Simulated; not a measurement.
# B2ErRh3, PBE: a self-consistent calculation at fixed positions

Program: an electronic-structure code (development build), plane waves with its own PAW datasets. The cell is a known structure type with other elements put in, then strained and with its atoms displaced. It was generated, and needn't be a real material.

## Input

Lengths are in Å, energies in eV and positions fractional. Keys for the starting density, mixing and convergence are left out.

```yaml
crystal:
  lattice:
    - [5.302822, 0.043495, -0.045025]
    - [-2.613743, 4.310992, 0.115649]
    - [-0.025933, 0.061943, 3.033858]
  atoms:
    - { symbol: B, position: [0.312261, 0.652083, 0.948378] }
    - { symbol: B, position: [0.637102, 0.325613, 0.012753] }
    - { symbol: Er, position: [0.960521, 0.983394, 0.020167] }
    - { symbol: Rh, position: [0.522444, 0.000912, 0.487973] }
    - { symbol: Rh, position: [0.546378, 0.512007, 0.483189] }
    - { symbol: Rh, position: [0.025996, 0.505058, 0.472733] }
kpoints:
  mp_grid: { grid: [4, 4, 6], shift: [0.0, 0.5, 0.0] }
magnetization:
  spin_polarized: false
scf:
  occupations: { method: fermi_dirac }
  lower_state_search: "off"
hamiltonian:
  pseudopotentials: { kind: paw }
  xc: pbe
basis:
  ecutwfc: 420
```

## Result

- Free energy: -31608.2952 eV per cell, -5268.0492 eV per atom (its zero depends on the PAW datasets)
- Energy extrapolated to zero smearing: -31608.0027 eV per cell
- Valence electrons: 79
- k-points at the start of the run: 48
- Spin: not polarised

Electrons near each atom are the smooth valence density's integral over a sphere (radii in Å: B 1.15, Er 1.40, Rh 1.40). The spheres may overlap, only waves up to 11 Å⁻¹ are summed, and the values aren't ionic charges.

| Atom | Electrons |
|---|---|
| B 1 | 3.41 |
| B 2 | 3.55 |
| Er 3 | 20.34 |
| Rh 4 | 17.14 |
| Rh 5 | 17.16 |
| Rh 6 | 17.02 |

Long-wave Fourier components of the smooth valence density, as its integral over the cell times exp(-iG·r), in electrons:

| h k l | d, Å | Re | Im |
|---|---|---|---|
| 1 0 0 | 4.557 | 1.98 | 7.72 |
| 1 -1 0 | 4.487 | 1.99 | 3.09 |
| 0 1 0 | 4.330 | 1.98 | 3.05 |
| 0 0 1 | 3.031 | -14.9 | -5.33 |
| 2 -1 0 | 2.651 | 6.04 | 10.6 |
| 1 -1 -1 | 2.556 | 21.0 | 1.72 |
| 1 1 0 | 2.554 | 4.48 | 4.87 |
| 0 1 1 | 2.534 | 20.5 | 0.34 |
| 1 0 1 | 2.532 | 21.0 | -0.99 |
| 1 -2 0 | 2.517 | 5.68 | 2.13 |
| 1 0 -1 | 2.516 | 19.1 | 2.16 |
| 1 -1 1 | 2.470 | 20.2 | 0.74 |
| 0 1 -1 | 2.436 | 19.9 | 0.26 |
| 2 0 0 | 2.279 | 31.5 | -3.98 |

This state isn't known to be the ground state.
